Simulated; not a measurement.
# Nd2Bi2, PBE: a self-consistent calculation at fixed positions

Program: an electronic-structure code (development build), plane waves with its own PAW datasets. The cell is a known structure type with other elements put in, at an estimated volume. It was generated, and needn't be a real material.

## Input

Lengths are in Å, energies in eV and positions fractional. Keys for the starting density, mixing and convergence are left out.

```yaml
crystal:
  lattice:
    - [3.855817, 0.0, 0.0]
    - [0.0, 3.855817, 0.0]
    - [0.0, 0.0, 7.711634]
  atoms:
    - { symbol: Nd, position: [0.5, 0.5, 0.25], spin: 1.83, spin_axis: [0.0, 0.0, 1.0] }
    - { symbol: Bi, position: [0.0, 0.0, 0.0] }
    - { symbol: Nd, position: [0.5, 0.5, 0.75], spin: 1.83, spin_axis: [0.86603, 0.0, 0.5] }
    - { symbol: Bi, position: [0.0, 0.0, 0.5] }
kpoints:
  mp_grid: { grid: [5, 5, 3], shift: [0.5, 0.5, 0.5] }
magnetization:
  noncollinear: true
  spin_orbit: false
scf:
  occupations: { method: fermi_dirac }
hamiltonian:
  pseudopotentials: { kind: paw }
  xc: pbe
basis:
  ecutwfc: 420
```

## Result

The moments were held by a constraint that the input above leaves out: spin_locking {"lock_directions": true}.

- Free energy: -39457.9583 eV per cell, -9864.4896 eV per atom (its zero depends on the PAW datasets)
- Energy extrapolated to zero smearing: -39457.8225 eV per cell
- Valence electrons: 58
- k-points at the start of the run: 12
- Spin: spinor wavefunctions
- Total spin moment of the cell: about (3.0, 0.0, 5.2) μB

Electrons near each atom are the smooth valence density's integral over a sphere (radii in Å: Nd 1.40, Bi 1.40). The spheres may overlap, only waves up to 11 Å⁻¹ are summed, and the values aren't ionic charges. The spin moments are the program's own, under a smooth weight round each atom that overlaps its neighbours', so an atom can show some of a neighbour's spin and they needn't add up to the total.

| Atom | Electrons | Spin moment (x, y, z), μB |
|---|---|---|
| Nd 1 | 11.60 | 0.01, 0.00, 3.15 |
| Bi 2 | 13.03 | -0.03, 0.00, -0.05 |
| Nd 3 | 11.60 | 2.72, 0.00, 1.58 |
| Bi 4 | 13.03 | -0.03, 0.00, -0.05 |

Long-wave Fourier components of the smooth valence density, as its integral over the cell times exp(-iG·r), in electrons:

| h k l | d, Å | Re | Im |
|---|---|---|---|
| 0 0 2 | 3.856 | 2.90 | 0.00 |
| 0 1 0 | 3.856 | 2.90 | 0.00 |
| 1 0 0 | 3.856 | 2.90 | 0.00 |
| 0 1 2 | 2.727 | 25.7 | 0.00 |
| 0 1 -2 | 2.727 | 25.7 | 0.00 |
| 1 0 2 | 2.727 | 25.7 | 0.00 |
| 1 0 -2 | 2.727 | 25.7 | 0.00 |
| 1 1 0 | 2.727 | 25.7 | 0.00 |
| 1 -1 0 | 2.727 | 25.7 | 0.00 |
| 1 1 2 | 2.226 | 2.08 | 0.00 |
| 1 1 -2 | 2.226 | 2.08 | 0.00 |
| 1 -1 2 | 2.226 | 2.08 | 0.00 |
| 1 -1 -2 | 2.226 | 2.08 | 0.00 |
| 0 0 4 | 1.928 | 13.8 | 0.00 |

An open f shell has many self-consistent states, and a run often ends in a higher one.
